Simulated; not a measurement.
# NaSiRb2Br6, PBE: a self-consistent calculation at fixed positions

Program: an electronic-structure code (development build), plane waves with its own PAW datasets. The cell is a known structure type with other elements put in, then strained and with its atoms displaced. It was generated, and needn't be a real material.

## Input

Lengths are in Å, energies in eV and positions fractional. Keys for the starting density, mixing and convergence are left out.

```yaml
crystal:
  lattice:
    - [0.029093, 5.14294, 4.909001]
    - [5.076426, 0.044583, 4.893512]
    - [5.22525, 5.276274, -0.104241]
  atoms:
    - { symbol: Na, position: [0.520301, 0.494325, 0.495786] }
    - { symbol: Si, position: [0.00153, 0.006485, 0.000879] }
    - { symbol: Rb, position: [0.228799, 0.245406, 0.275338] }
    - { symbol: Rb, position: [0.755668, 0.757254, 0.738387] }
    - { symbol: Br, position: [0.775868, 0.229937, 0.224709] }
    - { symbol: Br, position: [0.253601, 0.767679, 0.225026] }
    - { symbol: Br, position: [0.237679, 0.762575, 0.750841] }
    - { symbol: Br, position: [0.769629, 0.245943, 0.758523] }
    - { symbol: Br, position: [0.236003, 0.24109, 0.76323] }
    - { symbol: Br, position: [0.766261, 0.779188, 0.242081] }
kpoints:
  mp_grid: { grid: [3, 3, 3], shift: [0.5, 0.0, 0.0] }
magnetization:
  spin_polarized: false
scf:
  occupations: { method: fermi_dirac }
  lower_state_search: "off"
hamiltonian:
  pseudopotentials: { kind: paw }
  xc: pbe
basis:
  ecutwfc: 420
```

## Result

- Free energy: -25366.3467 eV per cell, -2536.6347 eV per atom (its zero depends on the PAW datasets)
- Energy extrapolated to zero smearing: -25366.3127 eV per cell
- Valence electrons: 73
- k-points at the start of the run: 14
- Spin: not polarised

Electrons near each atom are the smooth valence density's integral over a sphere (radii in Å: Na 1.40, Si 1.40, Rb 1.40, Br 1.40). The spheres may overlap, only waves up to 11 Å⁻¹ are summed, and the values aren't ionic charges.

| Atom | Electrons |
|---|---|
| Na 1 | 8.50 |
| Si 2 | 3.69 |
| Rb 3 | 7.46 |
| Rb 4 | 7.45 |
| Br 5 | 6.24 |
| Br 6 | 6.17 |
| Br 7 | 6.16 |
| Br 8 | 6.19 |
| Br 9 | 6.23 |
| Br 10 | 6.25 |

Long-wave Fourier components of the smooth valence density, as its integral over the cell times exp(-iG·r), in electrons:

| h k l | d, Å | Re | Im |
|---|---|---|---|
| 0 0 1 | 6.024 | -4.07 | 0.03 |
| 1 1 1 | 5.859 | -2.04 | 0.26 |
| 1 0 0 | 5.822 | -1.12 | 0.87 |
| 0 1 0 | 5.797 | -1.57 | -0.43 |
| 1 0 1 | 5.184 | 7.61 | -0.57 |
| 0 1 1 | 5.133 | 7.73 | -0.73 |
| 1 1 0 | 4.952 | 7.68 | -2.03 |
| 1 1 2 | 3.712 | 11.3 | -2.64 |
| 0 1 -1 | 3.611 | 11.2 | 1.03 |
| 1 0 -1 | 3.606 | 11.0 | -0.29 |
| 1 -1 0 | 3.587 | 11.1 | 0.61 |
| 2 1 1 | 3.551 | 11.2 | 0.83 |
| 1 2 1 | 3.523 | 11.4 | -0.77 |
| 1 0 2 | 3.162 | -5.42 | 0.40 |

This state isn't known to be the ground state.
